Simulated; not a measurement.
# Ru3Zr3Si3, PBE: a self-consistent calculation at fixed positions

Program: an electronic-structure code (development build), plane waves with its own PAW datasets. The cell is strained, with displaced atoms. It was generated, and needn't be a real material.

## Input

Lengths are in Å, energies in eV and positions fractional. Keys for the starting density, mixing and convergence are left out.

```yaml
crystal:
  lattice:
    - [3.409868, 5.808815, -0.121826]
    - [-3.355984, 5.777705, 0.086475]
    - [-0.114429, -0.011212, 3.624888]
  atoms:
    - { symbol: Ru, position: [0.261118, 0.726671, 0.120693] }
    - { symbol: Ru, position: [0.719043, 0.985823, 0.981259] }
    - { symbol: Ru, position: [0.987185, 0.233572, 0.018673] }
    - { symbol: Zr, position: [0.619122, 0.365295, 0.554184] }
    - { symbol: Zr, position: [0.379349, 0.05459, 0.512303] }
    - { symbol: Zr, position: [0.001543, 0.577906, 0.478731] }
    - { symbol: Si, position: [0.017711, 0.002634, 0.520755] }
    - { symbol: Si, position: [0.371664, 0.299471, 0.044988] }
    - { symbol: Si, position: [0.652995, 0.663649, 0.10419] }
kpoints:
  mp_grid: { grid: [3, 3, 5], shift: [0.5, 0.0, 0.5] }
magnetization:
  spin_polarized: false
scf:
  occupations: { method: fermi_dirac }
  lower_state_search: "off"
hamiltonian:
  pseudopotentials: { kind: paw }
  xc: pbe
basis:
  ecutwfc: 420
```

## Result

- Free energy: -32099.4994 eV per cell, -3566.6110 eV per atom (its zero depends on the PAW datasets)
- Energy extrapolated to zero smearing: -32099.4139 eV per cell
- Valence electrons: 96
- k-points at the start of the run: 23
- Spin: not polarised

Electrons near each atom are the smooth valence density's integral over a sphere (radii in Å: Ru 1.40, Zr 1.40, Si 1.40). The spheres may overlap, only waves up to 11 Å⁻¹ are summed, and the values aren't ionic charges.

| Atom | Electrons |
|---|---|
| Ru 1 | 15.30 |
| Ru 2 | 15.46 |
| Ru 3 | 15.48 |
| Zr 4 | 10.33 |
| Zr 5 | 10.47 |
| Zr 6 | 10.15 |
| Si 7 | 4.12 |
| Si 8 | 4.25 |
| Si 9 | 3.81 |

Long-wave Fourier components of the smooth valence density, as its integral over the cell times exp(-iG·r), in electrons:

| h k l | d, Å | Re | Im |
|---|---|---|---|
| 1 0 0 | 5.859 | 4.85 | 0.66 |
| 0 1 0 | 5.813 | 7.87 | -5.17 |
| 1 1 0 | 5.793 | 5.02 | 1.97 |
| 0 0 1 | 3.620 | 10.5 | -7.11 |
| 1 -1 0 | 3.378 | -16.3 | 6.98 |
| 2 1 0 | 3.366 | -10.8 | -12.9 |
| 1 2 0 | 3.340 | -19.0 | 6.03 |
| 1 0 -1 | 3.161 | 16.3 | 6.62 |
| 0 1 1 | 3.145 | 19.4 | 4.09 |
| 1 1 -1 | 3.078 | 11.0 | 4.02 |
| 1 1 1 | 3.062 | 7.49 | -4.75 |
| 0 1 -1 | 3.005 | 3.30 | -1.08 |
| 1 0 1 | 3.004 | -0.94 | 0.89 |
| 2 0 0 | 2.929 | -1.79 | -0.97 |

This state isn't known to be the ground state.
